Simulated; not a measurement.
# Cl8Ba4, RPBE: a self-consistent calculation at fixed positions

Program: an electronic-structure code (development build), plane waves with its own PAW datasets. The cell is a known structure type with other elements put in, at an estimated volume. It was generated, and needn't be a real material.

## Input

Lengths are in Å, energies in eV and positions fractional. Keys for the starting density, mixing and convergence are left out.

```yaml
crystal:
  lattice:
    - [8.024106, 0.0, 0.0]
    - [0.0, 4.805156, 0.0]
    - [0.0, 0.0, 9.617099]
  atoms:
    - { symbol: Cl, position: [0.0284, 0.25, 0.8401] }
    - { symbol: Cl, position: [0.4716, 0.75, 0.3401] }
    - { symbol: Cl, position: [0.5284, 0.25, 0.6599] }
    - { symbol: Cl, position: [0.9716, 0.75, 0.1599] }
    - { symbol: Ba, position: [0.2447, 0.25, 0.1149] }
    - { symbol: Ba, position: [0.2553, 0.75, 0.6149] }
    - { symbol: Ba, position: [0.7447, 0.25, 0.3851] }
    - { symbol: Ba, position: [0.7553, 0.75, 0.8851] }
    - { symbol: Cl, position: [0.1422, 0.25, 0.4272] }
    - { symbol: Cl, position: [0.3578, 0.75, 0.9272] }
    - { symbol: Cl, position: [0.6422, 0.25, 0.0728] }
    - { symbol: Cl, position: [0.8578, 0.75, 0.5728] }
kpoints:
  mp_grid: { grid: [3, 4, 2], shift: [0.5, 0.0, 0.0] }
magnetization:
  spin_polarized: false
scf:
  occupations: { method: fermi_dirac }
  lower_state_search: "off"
hamiltonian:
  pseudopotentials: { kind: paw }
  xc: rpbe
basis:
  ecutwfc: 420
```

## Result

- Free energy: -32533.4098 eV per cell, -2711.1175 eV per atom (its zero depends on the PAW datasets)
- Energy extrapolated to zero smearing: -32533.4098 eV per cell
- Valence electrons: 96
- k-points at the start of the run: 12
- Spin: not polarised

Electrons near each atom are the smooth valence density's integral over a sphere (radii in Å: Cl 1.28, Ba 1.40). The spheres may overlap, only waves up to 11 Å⁻¹ are summed, and the values aren't ionic charges.

| Atom | Electrons |
|---|---|
| Cl 1 | 6.24 |
| Cl 2 | 6.24 |
| Cl 3 | 6.24 |
| Cl 4 | 6.24 |
| Ba 5 | 7.32 |
| Ba 6 | 7.32 |
| Ba 7 | 7.32 |
| Ba 8 | 7.32 |
| Cl 9 | 6.27 |
| Cl 10 | 6.27 |
| Cl 11 | 6.27 |
| Cl 12 | 6.27 |

Long-wave Fourier components of the smooth valence density, as its integral over the cell times exp(-iG·r), in electrons:

| h k l | d, Å | Re | Im |
|---|---|---|---|
| 1 0 1 | 6.161 | -0.10 | 0.00 |
| 1 0 -1 | 6.161 | -0.10 | 0.00 |
| 0 0 2 | 4.809 | 7.32 | 0.00 |
| 0 1 1 | 4.298 | -6.36 | 0.00 |
| 0 1 -1 | 4.298 | 6.36 | 0.00 |
| 1 0 2 | 4.125 | -5.51 | 0.00 |
| 1 0 -2 | 4.125 | 5.51 | 0.00 |
| 2 0 0 | 4.012 | -6.49 | 0.00 |
| 1 1 1 | 3.789 | -3.30 | 0.00 |
| 1 1 -1 | 3.789 | -3.30 | 0.00 |
| 1 -1 1 | 3.789 | 3.30 | 0.00 |
| 1 -1 -1 | 3.789 | 3.30 | 0.00 |
| 2 0 1 | 3.703 | -3.44 | 0.00 |
| 2 0 -1 | 3.703 | 3.44 | 0.00 |

This state isn't known to be the ground state.
